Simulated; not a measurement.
# Zr2Pd, PBE: a self-consistent calculation at fixed positions

Program: an electronic-structure code (development build), plane waves with its own PAW datasets. The cell is a known structure type with other elements put in, then strained and with its atoms displaced. It was generated, and needn't be a real material.

## Input

Lengths are in Å, energies in eV and positions fractional. Keys for the starting density, mixing and convergence are left out.

```yaml
crystal:
  lattice:
    - [-0.009903, 3.196221, -0.042886]
    - [3.277746, -0.009903, 0.022874]
    - [1.593725, 1.668525, -5.631693]
  atoms:
    - { symbol: Zr, position: [0.344936, 0.360232, 0.357625] }
    - { symbol: Zr, position: [0.750672, 0.725667, 0.67029] }
    - { symbol: Pd, position: [0.983362, 0.960197, 0.043941] }
kpoints:
  mp_grid: { grid: [6, 6, 3], shift: [0.0, 0.0, 0.5] }
magnetization:
  spin_polarized: false
scf:
  occupations: { method: fermi_dirac }
  lower_state_search: "off"
hamiltonian:
  pseudopotentials: { kind: paw }
  xc: pbe
basis:
  ecutwfc: 420
```

## Result

- Free energy: -15341.1647 eV per cell, -5113.7216 eV per atom (its zero depends on the PAW datasets)
- Energy extrapolated to zero smearing: -15341.1229 eV per cell
- Valence electrons: 42
- k-points at the start of the run: 56
- Spin: not polarised

Electrons near each atom are the smooth valence density's integral over a sphere (radii in Å: Zr 1.40, Pd 1.40). The spheres may overlap, only waves up to 11 Å⁻¹ are summed, and the values aren't ionic charges.

| Atom | Electrons |
|---|---|
| Zr 1 | 10.26 |
| Zr 2 | 10.19 |
| Pd 3 | 17.29 |

Long-wave Fourier components of the smooth valence density, as the integral over the cell of the density times exp(-iG·r), in electrons:

| h k l | d, Å | Re | Im |
|---|---|---|---|
| 0 0 1 | 5.620 | 4.53 | -3.38 |
| 0 1 0 | 3.158 | 6.81 | 4.38 |
| 0 1 1 | 3.135 | 5.90 | 2.01 |
| 1 0 1 | 3.095 | 4.61 | 0.91 |
| 1 0 0 | 3.052 | 8.40 | 2.28 |
| 0 0 2 | 2.810 | 5.36 | -5.09 |
| 0 1 -1 | 2.484 | 17.3 | 3.25 |
| 1 0 2 | 2.464 | 16.7 | -8.31 |
| 0 1 2 | 2.450 | 17.3 | -6.72 |
| 1 0 -1 | 2.400 | 16.8 | 1.73 |
| 1 -1 0 | 2.295 | 16.8 | -1.53 |
| 1 1 1 | 2.281 | 14.9 | -4.02 |
| 1 -1 1 | 2.146 | 4.30 | -2.96 |
| 1 1 2 | 2.121 | 6.24 | -0.08 |

This state isn't known to be the ground state.
